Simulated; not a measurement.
# GeLa, LDA with spin-orbit coupling: a self-consistent calculation at fixed positions

Program: an electronic-structure code (development build), plane waves with its own PAW datasets. The cell is a known structure type with other elements put in, then strained and with its atoms displaced. It was generated, and needn't be a real material.

## Input

Lengths are in Å, energies in eV and positions fractional. Keys for the starting density, mixing and convergence are left out.

```yaml
crystal:
  lattice:
    - [4.133088, 2.486763, 3.694733]
    - [-3.93571, 2.297978, 3.590441]
    - [-0.064804, -4.964367, 3.764961]
  atoms:
    - { symbol: Ge, position: [0.267215, 0.215571, 0.228264] }
    - { symbol: La, position: [0.730097, 0.790937, 0.805158] }
kpoints:
  mp_grid: { grid: [3, 3, 3], shift: [0.0, 0.0, 0.5] }
magnetization:
  noncollinear: true
  spin_orbit: true
scf:
  occupations: { method: fermi_dirac, width: 0.052 }
hamiltonian:
  pseudopotentials: { kind: paw_fr }
  xc: lda
basis:
  ecutwfc: 420
```

## Result

- Free energy: -10290.4079 eV per cell, -5145.2040 eV per atom (its zero depends on the PAW datasets)
- Energy extrapolated to zero smearing: -10290.3550 eV per cell
- Valence electrons: 25
- k-points at the start of the run: 14
- Spin: spinor wavefunctions, with every site's spin moment under 0.01 μB

Electrons near each atom are the smooth valence density's integral over a sphere (radii in Å: Ge 1.40, La 1.40). The spheres may overlap, only waves up to 11 Å⁻¹ are summed, and the values aren't ionic charges.

| Atom | Electrons |
|---|---|
| Ge 1 | 12.31 |
| La 2 | 8.02 |

Long-wave Fourier components of the smooth valence density, as its integral over the cell times exp(-iG·r), in electrons:

| h k l | d, Å | Re | Im |
|---|---|---|---|
| 0 0 1 | 6.215 | 4.52 | -5.02 |
| 1 0 0 | 6.055 | -2.40 | -4.71 |
| 0 1 0 | 5.773 | 4.68 | -4.77 |
| 1 0 1 | 4.402 | -17.5 | 1.07 |
| 0 1 1 | 4.369 | -15.7 | -0.38 |
| 1 1 0 | 4.344 | -17.5 | -0.40 |
| 1 0 -1 | 4.275 | 16.3 | 0.08 |
| 0 1 -1 | 4.103 | 16.9 | 1.40 |
| 1 -1 0 | 4.030 | 15.7 | -1.32 |
| 1 1 1 | 3.681 | -5.00 | 5.50 |
| 1 1 -1 | 3.451 | -1.33 | -5.33 |
| 1 -1 -1 | 3.420 | 7.71 | 5.38 |
| 1 -1 1 | 3.344 | -2.06 | -5.07 |
| 0 0 2 | 3.107 | -12.6 | 0.18 |

This state isn't known to be the ground state.
